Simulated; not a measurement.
# Ni5Nd, r2SCAN +U with spin-orbit coupling: a self-consistent calculation at fixed positions

Program: an electronic-structure code (development build), plane waves with its own PAW datasets. The cell is a known structure type with other elements put in, at an estimated volume. It was generated, and needn't be a real material.

## Input

Lengths are in Å, energies in eV and positions fractional. Keys for the starting density, mixing and convergence are left out.

```yaml
crystal:
  lattice:
    - [2.450424, 4.244258, 0.0]
    - [-2.450424, 4.244258, 0.0]
    - [0.0, 0.0, 4.026287]
  atoms:
    - { symbol: Ni, position: [0.3333, 0.3334, 0.0] }
    - { symbol: Ni, position: [0.6666, 0.6667, 0.0] }
    - { symbol: Ni, position: [0.5, 0.5, 0.5] }
    - { symbol: Ni, position: [0.5, 0.0, 0.5] }
    - { symbol: Ni, position: [0.0, 0.5, 0.5] }
    - { symbol: Nd, position: [0.0, 0.0, 0.0] }
kpoints:
  mp_grid: { grid: [4, 4, 5], shift: [0.0, 0.0, 0.0] }
magnetization:
  noncollinear: true
  spin_orbit: true
scf:
  occupations: { method: fermi_dirac }
hamiltonian:
  pseudopotentials: { kind: paw_fr }
  xc: r2scan
  hubbard:
    projectors: all-electron-ortho-atomic
    sites: [{ species: Nd, l: f, u_eff: 7.6 }]
basis:
  ecutwfc: 500
```

## Result

- Free energy: -36543.9875 eV per cell, -6090.6646 eV per atom (its zero depends on the PAW datasets)
- Energy extrapolated to zero smearing: -36543.8187 eV per cell
- Valence electrons: 104
- k-points at the start of the run: 21
- Spin: spinor wavefunctions, with every site's spin moment under 0.01 μB

Electrons near each atom are the smooth valence density's integral over a sphere (radii in Å: Ni 1.38, Nd 1.40). The spheres may overlap, only waves up to 11 Å⁻¹ are summed, and the values aren't ionic charges.

| Atom | Electrons |
|---|---|
| Ni 1 | 17.92 |
| Ni 2 | 17.92 |
| Ni 3 | 17.90 |
| Ni 4 | 17.90 |
| Ni 5 | 17.90 |
| Nd 6 | 11.59 |

Eigenvalues of the Hubbard occupation matrices (spin and orbital together):

- Nd 6 4f: 0.00 0.00 0.01 0.01 0.01 0.01 0.01 0.01 0.01 0.01 0.59 0.59 1.00 1.00

Long-wave Fourier components of the smooth valence density, as its integral over the cell times exp(-iG·r), in electrons:

| h k l | d, Å | Re | Im |
|---|---|---|---|
| 0 1 0 | 4.244 | -21.9 | 0.00 |
| 1 0 0 | 4.244 | -21.9 | 0.00 |
| 1 1 0 | 4.244 | -21.9 | 0.00 |
| 0 0 1 | 4.026 | -6.38 | 0.00 |
| 0 1 1 | 2.921 | 6.31 | 0.00 |
| 0 1 -1 | 2.921 | 6.31 | 0.00 |
| 1 0 1 | 2.921 | 6.31 | 0.00 |
| 1 0 -1 | 2.921 | 6.31 | 0.00 |
| 1 1 1 | 2.921 | 6.32 | 0.00 |
| 1 1 -1 | 2.921 | 6.32 | 0.00 |
| 1 -1 0 | 2.450 | 16.9 | 0.02 |
| 1 2 0 | 2.450 | 16.9 | -0.01 |
| 2 1 0 | 2.450 | 16.9 | 0.01 |
| 0 2 0 | 2.122 | 25.5 | 0.01 |

This state isn't known to be the ground state. An open f shell has many self-consistent states, and a run often ends in a higher one.
